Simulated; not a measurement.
# Cs2O10Zn2C2, r2SCAN: a self-consistent calculation at fixed positions

Program: an electronic-structure code (development build), plane waves with its own PAW datasets. The cell is a known structure type with other elements put in, at an estimated volume. It was generated, and needn't be a real material.

## Input

Lengths are in Å, energies in eV and positions fractional. Keys for the starting density, mixing and convergence are left out.

```yaml
crystal:
  lattice:
    - [2.50818, 4.344296, 0.0]
    - [-2.50818, 4.344296, 0.0]
    - [0.0, 0.0, 10.248268]
  atoms:
    - { symbol: Cs, position: [0.0, 0.0, 0.0] }
    - { symbol: Cs, position: [0.0, 0.0, 0.5] }
    - { symbol: O, position: [0.3333, 0.3334, 0.435] }
    - { symbol: O, position: [0.6666, 0.6667, 0.935] }
    - { symbol: O, position: [0.3333, 0.3334, 0.065] }
    - { symbol: O, position: [0.6667, 0.6667, 0.565] }
    - { symbol: Zn, position: [0.3333, 0.3334, 0.25] }
    - { symbol: Zn, position: [0.6666, 0.6667, 0.75] }
    - { symbol: O, position: [0.811, 0.811, 0.25] }
    - { symbol: O, position: [0.189, 0.622, 0.75] }
    - { symbol: O, position: [0.378, 0.811, 0.25] }
    - { symbol: O, position: [0.189, 0.189, 0.75] }
    - { symbol: O, position: [0.811, 0.378, 0.25] }
    - { symbol: O, position: [0.622, 0.189, 0.75] }
    - { symbol: C, position: [0.6667, 0.6666, 0.25] }
    - { symbol: C, position: [0.3334, 0.3333, 0.75] }
kpoints:
  mp_grid: { grid: [4, 4, 2], shift: [0.0, 0.0, 0.0] }
magnetization:
  spin_polarized: false
scf:
  occupations: { method: methfessel_paxton, width: 0.0299 }
  lower_state_search: "off"
hamiltonian:
  pseudopotentials: { kind: paw }
  xc: r2scan
basis:
  ecutwfc: 500
```

## Result

- Free energy: -24197.3728 eV per cell, -1512.3358 eV per atom (its zero depends on the PAW datasets)
- Energy extrapolated to zero smearing: -24197.3713 eV per cell
- Valence electrons: 110
- k-points at the start of the run: 20
- Spin: not polarised

Electrons near each atom are the smooth valence density's integral over a sphere (radii in Å: Cs 1.40, O 0.95, Zn 1.40, C 1.06). The spheres may overlap, only waves up to 11 Å⁻¹ are summed, and the values aren't ionic charges.

| Atom | Electrons |
|---|---|
| Cs 1 | 6.66 |
| Cs 2 | 6.66 |
| O 3 | 5.38 |
| O 4 | 5.38 |
| O 5 | 5.38 |
| O 6 | 5.38 |
| Zn 7 | 11.47 |
| Zn 8 | 11.47 |
| O 9 | 5.93 |
| O 10 | 5.93 |
| O 11 | 5.93 |
| O 12 | 5.93 |
| O 13 | 5.93 |
| O 14 | 5.93 |
| C 15 | 6.37 |
| C 16 | 6.37 |

Long-wave Fourier components of the smooth valence density, as its integral over the cell times exp(-iG·r), in electrons:

| h k l | d, Å | Re | Im |
|---|---|---|---|
| 0 0 2 | 5.124 | -32.2 | 0.00 |
| 1 1 0 | 4.344 | -12.3 | 0.00 |
| 0 1 0 | 4.344 | -12.3 | 0.01 |
| 1 0 0 | 4.344 | -12.3 | 0.00 |
| 1 1 1 | 4.000 | 7.05 | 0.00 |
| 1 1 -1 | 4.000 | -7.04 | 0.00 |
| 1 0 1 | 4.000 | -7.05 | -0.01 |
| 1 0 -1 | 4.000 | 7.04 | 0.01 |
| 0 1 1 | 4.000 | -7.04 | 0.01 |
| 0 1 -1 | 4.000 | 7.04 | -0.01 |
| 1 1 2 | 3.314 | 11.4 | 0.00 |
| 1 1 -2 | 3.314 | 11.4 | 0.00 |
| 0 1 2 | 3.314 | 11.4 | 0.00 |
| 0 1 -2 | 3.314 | 11.4 | 0.00 |

This state isn't known to be the ground state.
